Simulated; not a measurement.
# PbGe4O9, BLYP: a self-consistent calculation at fixed positions

Program: an electronic-structure code (development build), plane waves with its own PAW datasets. The cell is disordered. It was generated, and needn't be a real material.

## Input

Lengths are in Å, energies in eV and positions fractional. Keys for the starting density, mixing and convergence are left out.

```yaml
crystal:
  lattice:
    - [5.12449, -0.726351, -0.681886]
    - [-0.791366, 6.432081, -0.218338]
    - [0.93812, -0.348147, 5.826619]
  atoms:
    - { symbol: Pb, position: [0.630841, 0.81287, 0.89544] }
    - { symbol: Ge, position: [0.509155, 0.508674, 0.262469] }
    - { symbol: O, position: [0.177733, 0.57265, 0.584298] }
    - { symbol: O, position: [0.665944, 0.22277, 0.043008] }
    - { symbol: Ge, position: [0.422261, 0.340872, 0.730481] }
    - { symbol: Ge, position: [0.112658, 0.144162, 0.090354] }
    - { symbol: O, position: [0.031777, 0.253963, 0.489005] }
    - { symbol: Ge, position: [0.04801, 0.624246, 0.119468] }
    - { symbol: O, position: [0.69579, 0.045197, 0.299167] }
    - { symbol: O, position: [0.212465, 0.919637, 0.757283] }
    - { symbol: O, position: [0.453749, 0.831946, 0.489312] }
    - { symbol: O, position: [0.890401, 0.367771, 0.789253] }
    - { symbol: O, position: [0.864276, 0.738833, 0.498949] }
    - { symbol: O, position: [0.173668, 0.988027, 0.434671] }
kpoints:
  mp_grid: { grid: [4, 3, 3], shift: [0.5, 0.5, 0.0] }
magnetization:
  spin_polarized: false
scf:
  occupations: { method: fermi_dirac }
  lower_state_search: "off"
hamiltonian:
  pseudopotentials: { kind: paw }
  xc: blyp
basis:
  ecutwfc: 420
```

## Result

- Free energy: -34247.5149 eV per cell, -2446.2511 eV per atom (its zero depends on the PAW datasets)
- Energy extrapolated to zero smearing: -34247.3578 eV per cell
- Valence electrons: 124
- k-points at the start of the run: 18
- Spin: not polarised

Electrons near each atom are the smooth valence density's integral over a sphere (radii in Å: Pb 1.40, Ge 1.40, O 0.95). The spheres may overlap, only waves up to 11 Å⁻¹ are summed, and the values aren't ionic charges.

| Atom | Electrons |
|---|---|
| Pb 1 | 11.84 |
| Ge 2 | 12.54 |
| O 3 | 5.29 |
| O 4 | 5.38 |
| Ge 5 | 12.38 |
| Ge 6 | 12.46 |
| O 7 | 5.27 |
| Ge 8 | 12.39 |
| O 9 | 5.27 |
| O 10 | 5.34 |
| O 11 | 5.26 |
| O 12 | 5.32 |
| O 13 | 5.29 |
| O 14 | 5.24 |

Long-wave Fourier components of the smooth valence density, as its integral over the cell times exp(-iG·r), in electrons:

| h k l | d, Å | Re | Im |
|---|---|---|---|
| 0 1 0 | 6.238 | -5.60 | -0.83 |
| 0 0 1 | 5.875 | 4.75 | -4.10 |
| 1 0 0 | 5.050 | 0.14 | -8.36 |
| 0 1 -1 | 4.522 | -1.83 | -6.38 |
| 1 -1 0 | 4.519 | 10.9 | 2.12 |
| 0 1 1 | 4.068 | 3.02 | -4.61 |
| 1 0 1 | 3.844 | 6.47 | 0.72 |
| 1 0 -1 | 3.816 | -0.18 | 13.7 |
| 1 -1 1 | 3.735 | 1.49 | -3.79 |
| 1 1 0 | 3.517 | 0.70 | -1.05 |
| 1 -1 -1 | 3.446 | -3.81 | 1.96 |
| 0 2 0 | 3.119 | -4.49 | -1.18 |
| 1 1 -1 | 3.092 | -3.30 | 9.05 |
| 1 -2 0 | 3.014 | 0.40 | 15.0 |

This state isn't known to be the ground state.
